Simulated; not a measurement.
# C2Cl2O4Pb2, PBE: a self-consistent calculation at fixed positions

Program: an electronic-structure code (development build), plane waves with its own PAW datasets. The cell is strained, with displaced atoms. It was generated, and needn't be a real material.

## Input

Lengths are in Å, energies in eV and positions fractional. Keys for the starting density, mixing and convergence are left out.

```yaml
crystal:
  lattice:
    - [3.049576, 3.031766, -0.02082]
    - [3.04722, -3.029382, 0.013238]
    - [0.893597, 0.054767, -9.635951]
  atoms:
    - { symbol: C, position: [0.632293, 0.35986, 0.501764] }
    - { symbol: C, position: [0.370855, 0.608952, 0.500174] }
    - { symbol: Cl, position: [0.269214, 0.271487, 0.887741] }
    - { symbol: Cl, position: [0.719975, 0.711111, 0.115726] }
    - { symbol: O, position: [0.794023, 0.309567, 0.603302] }
    - { symbol: O, position: [0.65623, 0.203922, 0.387967] }
    - { symbol: O, position: [0.217508, 0.685534, 0.381818] }
    - { symbol: O, position: [0.330496, 0.77977, 0.616881] }
    - { symbol: Pb, position: [0.755084, 0.778962, 0.776083] }
    - { symbol: Pb, position: [0.230753, 0.220029, 0.227708] }
kpoints:
  mp_grid: { grid: [4, 4, 2], shift: [0.5, 0.5, 0.5] }
magnetization:
  spin_polarized: false
scf:
  occupations: { method: fermi_dirac }
  lower_state_search: "off"
hamiltonian:
  pseudopotentials: { kind: paw }
  xc: pbe
basis:
  ecutwfc: 420
```

## Result

- Free energy: -28744.6356 eV per cell, -2874.4636 eV per atom (its zero depends on the PAW datasets)
- Energy extrapolated to zero smearing: -28744.6356 eV per cell
- Valence electrons: 74
- k-points at the start of the run: 16
- Spin: not polarised

Electrons near each atom are the smooth valence density's integral over a sphere (radii in Å: C 1.06, Cl 1.28, O 0.95, Pb 1.40). The spheres may overlap, only waves up to 11 Å⁻¹ are summed, and the values aren't ionic charges.

| Atom | Electrons |
|---|---|
| C 1 | 5.36 |
| C 2 | 4.67 |
| Cl 3 | 6.16 |
| Cl 4 | 6.17 |
| O 5 | 5.93 |
| O 6 | 5.85 |
| O 7 | 5.73 |
| O 8 | 5.75 |
| Pb 9 | 11.69 |
| Pb 10 | 11.71 |

Long-wave Fourier components of the smooth valence density, as its integral over the cell times exp(-iG·r), in electrons:

| h k l | d, Å | Re | Im |
|---|---|---|---|
| 0 0 1 | 9.634 | -11.3 | -0.42 |
| 0 0 2 | 4.817 | -9.05 | 0.50 |
| 0 1 0 | 4.290 | -3.77 | -0.43 |
| 1 0 0 | 4.288 | -6.84 | -0.26 |
| 1 0 1 | 4.030 | -7.92 | -0.36 |
| 0 1 1 | 4.006 | -8.35 | 0.98 |
| 0 1 -1 | 3.837 | 16.1 | 0.61 |
| 1 0 -1 | 3.814 | 17.1 | 0.20 |
| 1 0 2 | 3.328 | -0.74 | 0.48 |
| 0 1 2 | 3.300 | -3.09 | -0.66 |
| 0 0 3 | 3.212 | -5.88 | 0.86 |
| 0 1 -2 | 3.115 | -9.32 | -2.17 |
| 1 0 -2 | 3.091 | -7.97 | 1.44 |
| 1 1 0 | 3.035 | -3.41 | -0.48 |

This state isn't known to be the ground state.
